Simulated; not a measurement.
# O6W2, PBE with spin-orbit coupling: a self-consistent calculation at fixed positions

Program: an electronic-structure code (development build), plane waves with its own PAW datasets. The cell is strained, with displaced atoms. It was generated, and needn't be a real material.

## Input

Lengths are in Å, energies in eV and positions fractional. Keys for the starting density, mixing and convergence are left out.

```yaml
crystal:
  lattice:
    - [5.53048297, 0.09200659, -0.00307004]
    - [0.09200659, 5.66024576, -0.05710158]
    - [-0.0020686, -0.03847525, 3.80752822]
  atoms:
    - { symbol: O, position: [0.24757943, 0.24481273, 0.47393258] }
    - { symbol: O, position: [0.74613121, 0.74415084, 0.52333539] }
    - { symbol: W, position: [0.24693708, 0.2491747, 0.9306735], spin: 1, spin_axis: [-0.00054, -0.0101, 0.99995] }
    - { symbol: W, position: [0.75947989, 0.74970114, 0.08632529], spin: 1, spin_axis: [-0.00054, -0.0101, 0.99995] }
    - { symbol: O, position: [0.00532665, 0.00206002, 0.99935933] }
    - { symbol: O, position: [0.50777258, 0.00076141, 0.99187693] }
    - { symbol: O, position: [0.49974046, 0.50198489, 0.99819049] }
    - { symbol: O, position: [0.9967148, 0.50239648, 0.00246414] }
kpoints:
  mp_grid: { grid: [3, 3, 5], shift: [0.0, 0.5, 0.0] }
magnetization:
  noncollinear: true
  spin_orbit: true
scf:
  occupations: { method: gaussian, width: 0.1961 }
hamiltonian:
  pseudopotentials: { kind: paw_fr }
  xc: pbe
basis:
  ecutwfc: 420
```

## Result

- Free energy: -24224.6098 eV per cell, -3028.0762 eV per atom (its zero depends on the PAW datasets)
- Energy extrapolated to zero smearing: -24224.6098 eV per cell
- Valence electrons: 64
- k-points at the start of the run: 45
- Spin: spinor wavefunctions, with every site's spin moment under 0.01 μB

Electrons near each atom are the smooth valence density's integral over a sphere (radii in Å: O 0.95, W 1.40). The spheres may overlap, only waves up to 11 Å⁻¹ are summed, and the values aren't ionic charges.

| Atom | Electrons |
|---|---|
| O 1 | 5.84 |
| O 2 | 5.91 |
| W 3 | 13.15 |
| W 4 | 13.41 |
| O 5 | 5.67 |
| O 6 | 5.69 |
| O 7 | 5.63 |
| O 8 | 5.75 |

Long-wave Fourier components of the smooth valence density, as its integral over the cell times exp(-iG·r), in electrons:

| h k l | d, Å | Re | Im |
|---|---|---|---|
| 0 1 0 | 5.657 | 0.02 | 0.04 |
| 1 0 0 | 5.528 | 0.76 | 0.16 |
| 1 1 0 | 4.020 | -28.3 | -0.31 |
| 1 -1 0 | 3.890 | 27.8 | -0.57 |
| 0 0 1 | 3.807 | 25.7 | -0.66 |
| 0 1 -1 | 3.188 | -5.66 | -0.58 |
| 1 0 -1 | 3.136 | -5.04 | 0.32 |
| 1 0 1 | 3.135 | 6.15 | -0.75 |
| 0 1 1 | 3.129 | 5.64 | -0.06 |
| 0 2 0 | 2.829 | -4.59 | -1.09 |
| 1 1 -1 | 2.785 | -3.28 | -0.03 |
| 2 0 0 | 2.764 | -4.41 | -0.31 |
| 1 1 1 | 2.744 | -2.69 | 1.19 |
| 1 -1 1 | 2.739 | 2.62 | -0.90 |

This state isn't known to be the ground state.
